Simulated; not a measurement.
# CdTiO3, r2SCAN with spin-orbit coupling: a self-consistent calculation at fixed positions

Program: an electronic-structure code (development build), plane waves with its own PAW datasets. The cell is strained, with displaced atoms. It was generated, and needn't be a real material.

## Input

Lengths are in Å, energies in eV and positions fractional. Keys for the starting density, mixing and convergence are left out.

```yaml
crystal:
  lattice:
    - [3.615265, -0.007673, 0.003176]
    - [-0.007673, 3.624397, -0.007974]
    - [0.003176, -0.007974, 3.620858]
  atoms:
    - { symbol: Cd, position: [0.996391, 0.007752, 0.996584] }
    - { symbol: Ti, position: [0.495283, 0.511251, 0.498319], spin: 1, spin_axis: [0.3562, -0.08634, 0.93041] }
    - { symbol: O, position: [0.000725, 0.991657, 0.494724] }
    - { symbol: O, position: [0.493877, 0.97292, 0.99394] }
    - { symbol: O, position: [0.016742, 0.485704, 0.001417] }
kpoints:
  mp_grid: { grid: [5, 5, 5], shift: [0.5, 0.0, 0.0] }
magnetization:
  noncollinear: true
  spin_orbit: true
scf:
  occupations: { method: cold, width: 0.0383 }
hamiltonian:
  pseudopotentials: { kind: paw_fr }
  xc: r2scan
basis:
  ecutwfc: 500
```

## Result

- Free energy: -12460.0818 eV per cell, -2492.0164 eV per atom (its zero depends on the PAW datasets)
- Energy extrapolated to zero smearing: -12460.0817 eV per cell
- Valence electrons: 50
- k-points at the start of the run: 125
- Spin: spinor wavefunctions
- Total spin moment of the cell: about (0.5, -0.1, 1.4) μB

Electrons near each atom are the smooth valence density's integral over a sphere (radii in Å: Cd 1.40, Ti 1.40, O 0.95). The spheres may overlap, only waves up to 11 Å⁻¹ are summed, and the values aren't ionic charges. The spin moments are the program's own, under a smooth weight round each atom that overlaps its neighbours', so an atom can show some of a neighbour's spin and they needn't add up to the total.

| Atom | Electrons | Spin moment (x, y, z), μB |
|---|---|---|
| Cd 1 | 21.77 | -0.01, 0.00, -0.02 |
| Ti 2 | 10.44 | 0.45, -0.11, 1.18 |
| O 3 | 5.96 | 0.01, 0.00, 0.02 |
| O 4 | 5.96 | 0.00, 0.00, 0.00 |
| O 5 | 5.98 | 0.01, 0.00, 0.02 |

Long-wave Fourier components of the smooth valence density, as the integral over the cell of the density times exp(-iG·r), in electrons:

| h k l | d, Å | Re | Im |
|---|---|---|---|
| 0 1 0 | 3.624 | 11.6 | 0.55 |
| 0 0 1 | 3.621 | 11.6 | 0.21 |
| 1 0 0 | 3.615 | 11.6 | -0.65 |
| 0 1 -1 | 2.567 | 14.1 | -1.31 |
| 1 -1 0 | 2.565 | 14.2 | 2.61 |
| 1 0 1 | 2.561 | 14.2 | -0.09 |
| 1 0 -1 | 2.556 | 14.2 | -0.09 |
| 0 1 1 | 2.556 | 14.1 | -0.55 |
| 1 1 0 | 2.554 | 14.2 | -1.15 |
| 1 -1 1 | 2.097 | -5.10 | 1.38 |
| 1 1 -1 | 2.089 | -5.10 | -0.77 |
| 1 -1 -1 | 2.089 | -5.03 | 1.47 |
| 1 1 1 | 2.085 | -5.03 | -0.86 |
| 0 2 0 | 1.812 | 20.2 | 0.22 |

This state isn't known to be the ground state.
